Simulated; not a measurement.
# F6CrCs2, PBE: a self-consistent calculation at fixed positions

Program: an electronic-structure code (development build), plane waves with its own PAW datasets. The cell is disordered. It was generated, and needn't be a real material.

## Input

Lengths are in Å, energies in eV and positions fractional. Keys for the starting density, mixing and convergence are left out.

```yaml
crystal:
  lattice:
    - [5.82672, 0.687958, -0.219991]
    - [-0.562755, 6.502471, 0.617515]
    - [0.947742, -0.478563, 4.887839]
  atoms:
    - { symbol: F, position: [0.323892, 0.57203, 0.776478] }
    - { symbol: F, position: [0.077773, 0.460425, 0.996172] }
    - { symbol: F, position: [0.389738, 0.006219, 0.241392] }
    - { symbol: F, position: [0.67221, 0.8597, 0.733912] }
    - { symbol: F, position: [0.54263, 0.846149, 0.436115] }
    - { symbol: F, position: [0.866266, 0.75665, 0.429815] }
    - { symbol: Cr, position: [0.242501, 0.684609, 0.258634] }
    - { symbol: Cs, position: [0.124285, 0.035306, 0.788254] }
    - { symbol: Cs, position: [0.672062, 0.347685, 0.379012] }
kpoints:
  mp_grid: { grid: [3, 3, 4], shift: [0.5, 0.0, 0.5] }
magnetization:
  spin_polarized: false
scf:
  occupations: { method: fermi_dirac }
  lower_state_search: "off"
hamiltonian:
  pseudopotentials: { kind: paw }
  xc: pbe
basis:
  ecutwfc: 420
```

## Result

- Free energy: -19560.9660 eV per cell, -2173.4407 eV per atom (its zero depends on the PAW datasets)
- Energy extrapolated to zero smearing: -19560.7139 eV per cell
- Valence electrons: 74
- k-points at the start of the run: 18
- Spin: not polarised

Electrons near each atom are the smooth valence density's integral over a sphere (radii in Å: F 0.96, Cr 1.40, Cs 1.40). The spheres may overlap, only waves up to 11 Å⁻¹ are summed, and the values aren't ionic charges.

| Atom | Electrons |
|---|---|
| F 1 | 6.60 |
| F 2 | 6.62 |
| F 3 | 6.63 |
| F 4 | 6.55 |
| F 5 | 6.56 |
| F 6 | 6.59 |
| Cr 7 | 12.53 |
| Cs 8 | 6.70 |
| Cs 9 | 6.69 |

Long-wave Fourier components of the smooth valence density, as its integral over the cell times exp(-iG·r), in electrons:

| h k l | d, Å | Re | Im |
|---|---|---|---|
| 0 1 0 | 6.552 | 0.25 | 22.8 |
| 1 0 0 | 5.811 | -5.07 | -11.7 |
| 0 0 1 | 4.951 | -7.80 | -8.57 |
| 1 1 0 | 4.415 | -3.82 | 3.07 |
| 1 -1 0 | 4.283 | -12.3 | 10.6 |
| 1 0 1 | 4.061 | 3.39 | -9.42 |
| 0 1 -1 | 3.995 | -12.1 | -10.9 |
| 0 1 1 | 3.907 | -1.99 | -8.65 |
| 1 0 -1 | 3.531 | 14.5 | -15.6 |
| 1 1 1 | 3.455 | -0.45 | -1.96 |
| 1 -1 1 | 3.449 | -16.1 | 23.5 |
| 0 2 0 | 3.276 | 0.95 | 3.67 |
| 1 1 -1 | 3.155 | 1.38 | 3.03 |
| 1 -1 -1 | 3.064 | 6.34 | -13.4 |

This state isn't known to be the ground state.
